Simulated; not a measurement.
# Pr, PBEsol: a self-consistent calculation at fixed positions

Program: an electronic-structure code (development build), plane waves with its own PAW datasets. The cell is a known structure type with other elements put in, at an estimated volume. It was generated, and needn't be a real material.

## Input

Lengths are in Å, energies in eV and positions fractional. Keys for the starting density, mixing and convergence are left out.

```yaml
crystal:
  lattice:
    - [-1.979936, 1.979936, 1.979936]
    - [1.979936, -1.979936, 1.979936]
    - [1.979936, 1.979936, -1.979936]
  atoms:
    - { symbol: Pr, position: [0.0, 0.0, 0.0] }
kpoints:
  mp_grid: { grid: [6, 6, 6], shift: [0.0, 0.0, 0.0] }
magnetization:
  spin_polarized: false
scf:
  occupations: { method: cold, width: 0.1243 }
  lower_state_search: "off"
hamiltonian:
  pseudopotentials: { kind: paw }
  xc: pbesol
basis:
  ecutwfc: 420
```

## Result

- Free energy: -6840.7594 eV per cell, -6840.7594 eV per atom (its zero depends on the PAW datasets)
- Energy extrapolated to zero smearing: -6840.7528 eV per cell
- Valence electrons: 13
- k-points at the start of the run: 16
- Spin: not polarised

Electrons near each atom are the smooth valence density's integral over a sphere (radii in Å: Pr 1.40). The spheres may overlap, only waves up to 11 Å⁻¹ are summed, and the values aren't ionic charges.

| Atom | Electrons |
|---|---|
| Pr 1 | 10.51 |

Long-wave Fourier components of the smooth valence density, as its integral over the cell times exp(-iG·r), in electrons:

| h k l | d, Å | Re | Im |
|---|---|---|---|
| 0 0 1 | 2.800 | 4.98 | 0.00 |
| 0 1 0 | 2.800 | 4.98 | 0.00 |
| 0 1 -1 | 2.800 | 4.98 | 0.00 |
| 1 0 0 | 2.800 | 4.98 | 0.00 |
| 1 0 -1 | 2.800 | 4.98 | 0.00 |
| 1 -1 0 | 2.800 | 4.98 | 0.00 |
| 1 1 -1 | 1.980 | 2.40 | 0.00 |
| 1 -1 1 | 1.980 | 2.40 | 0.00 |
| 1 -1 -1 | 1.980 | 2.40 | 0.00 |
| 0 1 1 | 1.617 | 0.96 | 0.00 |
| 0 1 -2 | 1.617 | 0.96 | 0.00 |
| 0 2 -1 | 1.617 | 0.96 | 0.00 |
| 1 0 1 | 1.617 | 0.96 | 0.00 |
| 1 0 -2 | 1.617 | 0.96 | 0.00 |

This state isn't known to be the ground state.
